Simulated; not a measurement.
# SiF, r2SCAN: a self-consistent calculation at fixed positions

Program: an electronic-structure code (development build), plane waves with its own PAW datasets. The system is an isolated atom, molecule or cluster in a periodic box.

## Input

Lengths are in Å, energies in eV and positions fractional. Keys for the starting density, mixing and convergence are left out.

```yaml
crystal:
  lattice:
    - [12.368487, 0.0, 0.0]
    - [0.0, 12.368487, 0.0]
    - [0.0, 0.0, 12.368487]
  atoms:
    - { symbol: Si, position: [0.5, 0.5, 0.440396475], spin: 0.5 }
    - { symbol: F, position: [0.5, 0.5, 0.559603525], spin: 0.5 }
kpoints:
  mp_grid: { grid: [1, 1, 1], shift: [0.0, 0.0, 0.0] }
magnetization:
  spin_polarized: true
scf:
  occupations: { method: fermi_dirac }
hamiltonian:
  pseudopotentials: { kind: paw }
  xc: r2scan
basis:
  ecutwfc: 500
```

## Result

- Free energy: -1446.1971 eV per cell, -723.0986 eV per atom (its zero depends on the PAW datasets)
- Energy extrapolated to zero smearing: -1446.1825 eV per cell
- Valence electrons: 11
- k-points at the start of the run: 1 (the crystal's symmetry wasn't imposed)
- Spin: collinear
- Total spin moment of the cell: about 1.0 μB

Electrons near each atom are the smooth valence density's integral over a sphere (radii in Å: Si 1.40, F 0.96). The spheres may overlap, only waves up to 11 Å⁻¹ are summed, and the values aren't ionic charges. The spin moments are the program's own, from other spheres that don't overlap.

| Atom | Electrons | Spin moment, μB |
|---|---|---|
| Si 1 | 4.78 | 0.05 |
| F 2 | 6.88 | 0.06 |

Long-wave Fourier components of the smooth valence density, as its integral over the cell times exp(-iG·r), in electrons:

| h k l | d, Å | Re | Im |
|---|---|---|---|
| 0 0 1 | 12.368 | -9.80 | 1.17 |
| 0 1 0 | 12.368 | -10.6 | 0.00 |
| 1 0 0 | 12.368 | -10.6 | 0.00 |
| 0 1 1 | 8.746 | 9.43 | -1.25 |
| 0 1 -1 | 8.746 | 9.43 | 1.25 |
| 1 0 1 | 8.746 | 9.43 | -1.25 |
| 1 0 -1 | 8.746 | 9.43 | 1.25 |
| 1 1 0 | 8.746 | 10.3 | 0.00 |
| 1 -1 0 | 8.746 | 10.1 | 0.00 |
| 1 1 1 | 7.141 | -9.17 | 1.27 |
| 1 1 -1 | 7.141 | -9.17 | -1.27 |
| 1 -1 1 | 7.141 | -9.01 | 1.36 |
| 1 -1 -1 | 7.141 | -9.01 | -1.36 |
| 0 0 2 | 6.184 | 6.79 | -2.50 |

This state isn't known to be the ground state.
